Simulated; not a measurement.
# Hf2Cr4, PBE: a self-consistent calculation at fixed positions

Program: an electronic-structure code (development build), plane waves with its own PAW datasets. The cell is a known structure type with other elements put in, at an estimated volume. It was generated, and needn't be a real material.

## Input

Lengths are in Å, energies in eV and positions fractional. Keys for the starting density, mixing and convergence are left out.

```yaml
crystal:
  lattice:
    - [0.0, 3.640018, 3.640018]
    - [3.640018, 0.0, 3.640018]
    - [3.640018, 3.640018, 0.0]
  atoms:
    - { symbol: Hf, position: [0.0, 0.0, 0.0] }
    - { symbol: Hf, position: [0.25, 0.25, 0.25] }
    - { symbol: Cr, position: [0.625, 0.625, 0.625] }
    - { symbol: Cr, position: [0.125, 0.625, 0.625] }
    - { symbol: Cr, position: [0.625, 0.625, 0.125] }
    - { symbol: Cr, position: [0.625, 0.125, 0.625] }
kpoints:
  mp_grid: { grid: [4, 4, 4], shift: [0.0, 0.0, 0.0] }
magnetization:
  spin_polarized: false
scf:
  occupations: { method: tetrahedron }
  lower_state_search: "off"
hamiltonian:
  pseudopotentials: { kind: paw }
  xc: pbe
basis:
  ecutwfc: 420
```

## Result

- Free energy: -44954.0111 eV per cell, -7492.3352 eV per atom (its zero depends on the PAW datasets)
- Valence electrons: 108
- k-points at the start of the run: 8
- Spin: not polarised

Electrons near each atom are the smooth valence density's integral over a sphere (radii in Å: Hf 1.40, Cr 1.40). The spheres may overlap, only waves up to 11 Å⁻¹ are summed, and the values aren't ionic charges.

| Atom | Electrons |
|---|---|
| Hf 1 | 23.96 |
| Hf 2 | 23.96 |
| Cr 3 | 13.57 |
| Cr 4 | 13.57 |
| Cr 5 | 13.57 |
| Cr 6 | 13.57 |

Long-wave Fourier components of the smooth valence density, as its integral over the cell times exp(-iG·r), in electrons:

| h k l | d, Å | Re | Im |
|---|---|---|---|
| 1 1 1 | 4.203 | 4.85 | 4.85 |
| 0 0 1 | 4.203 | 4.85 | -4.85 |
| 0 1 0 | 4.203 | 4.85 | -4.85 |
| 1 0 0 | 4.203 | 4.85 | -4.85 |
| 1 1 2 | 2.574 | 31.0 | 0.00 |
| 1 -1 0 | 2.574 | 31.0 | 0.00 |
| 0 1 -1 | 2.574 | 31.0 | 0.00 |
| 1 0 -1 | 2.574 | 31.0 | 0.00 |
| 1 2 1 | 2.574 | 31.0 | 0.00 |
| 2 1 1 | 2.574 | 31.0 | 0.00 |
| 0 1 2 | 2.195 | 23.6 | 23.6 |
| 0 2 1 | 2.195 | 23.6 | 23.6 |
| 1 0 2 | 2.195 | 23.6 | 23.6 |
| 1 2 2 | 2.195 | 23.6 | -23.6 |

This state isn't known to be the ground state.
